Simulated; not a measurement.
# VF3K, PBE +U with spin-orbit coupling: a self-consistent calculation at fixed positions

Program: an electronic-structure code (development build), plane waves with its own PAW datasets. The cell is strained, with displaced atoms. It was generated, and needn't be a real material.

## Input

Lengths are in Å, energies in eV and positions fractional. Keys for the starting density, mixing and convergence are left out.

```yaml
crystal:
  lattice:
    - [4.074033, 0.004012, -0.000418]
    - [0.004012, 4.07752, -1.2e-05]
    - [-0.000418, -1.2e-05, 4.07352]
  atoms:
    - { symbol: V, position: [0.499767, 0.426692, 0.496309], spin: 2, spin_axis: [-0.0001, 0.0, 1.0] }
    - { symbol: F, position: [0.459337, 0.505762, 0.969191] }
    - { symbol: F, position: [0.995747, 0.542441, 0.452323] }
    - { symbol: F, position: [0.508752, 0.951778, 0.517664] }
    - { symbol: K, position: [0.972762, 0.02465, 0.984337] }
kpoints:
  mp_grid: { grid: [5, 5, 5], shift: [0.0, 0.0, 0.5] }
magnetization:
  noncollinear: true
  spin_orbit: true
scf:
  occupations: { method: fermi_dirac, width: 0.052 }
hamiltonian:
  pseudopotentials: { kind: paw_fr }
  xc: pbe
  hubbard:
    projectors: all-electron-ortho-atomic
    sites: [{ species: V, l: d, u_eff: 5.63 }]
basis:
  ecutwfc: 420
```

## Result

- Free energy: -6878.0865 eV per cell, -1375.6173 eV per atom (its zero depends on the PAW datasets)
- Energy extrapolated to zero smearing: -6878.0865 eV per cell
- Valence electrons: 43
- k-points at the start of the run: 125
- Spin: spinor wavefunctions
- Total spin moment of the cell: about (0.0, 0.0, 3.0) μB

Electrons near each atom are the smooth valence density's integral over a sphere (radii in Å: V 1.40, F 0.96, K 1.40). The spheres may overlap, only waves up to 11 Å⁻¹ are summed, and the values aren't ionic charges. The spin moments are the program's own, under a smooth weight round each atom that overlaps its neighbours', so an atom can show some of a neighbour's spin and they needn't add up to the total.

| Atom | Electrons | Spin moment (x, y, z), μB |
|---|---|---|
| V 1 | 12.42 | 0.00, 0.00, 2.44 |
| F 2 | 6.77 | 0.00, 0.00, 0.23 |
| F 3 | 6.75 | 0.00, 0.00, 0.19 |
| F 4 | 6.78 | 0.00, 0.00, 0.26 |
| K 5 | 7.85 | 0.00, 0.00, 0.01 |

Eigenvalues of the Hubbard occupation matrices (spin and orbital together):

- V 1 3d: 0.03 0.04 0.04 0.08 0.09 0.10 0.11 0.99 0.99 1.00

Long-wave Fourier components of the smooth valence density, as its integral over the cell times exp(-iG·r), in electrons:

| h k l | d, Å | Re | Im |
|---|---|---|---|
| 0 1 0 | 4.077 | -8.90 | -1.62 |
| 1 0 0 | 4.074 | -9.67 | 0.00 |
| 0 0 1 | 4.074 | -9.61 | 0.45 |
| 1 1 0 | 2.885 | 6.93 | 4.88 |
| 0 1 -1 | 2.882 | 6.41 | -1.61 |
| 0 1 1 | 2.882 | 6.80 | 1.83 |
| 1 0 -1 | 2.881 | 7.80 | 1.61 |
| 1 0 1 | 2.880 | 8.17 | -3.51 |
| 1 -1 0 | 2.879 | 6.81 | -0.18 |
| 1 1 -1 | 2.354 | 10.7 | -3.95 |
| 1 1 1 | 2.354 | 11.3 | -0.01 |
| 1 -1 -1 | 2.351 | 11.5 | 3.40 |
| 1 -1 1 | 2.351 | 9.45 | 7.24 |
| 0 2 0 | 2.039 | 17.5 | 3.81 |

This state isn't known to be the ground state.
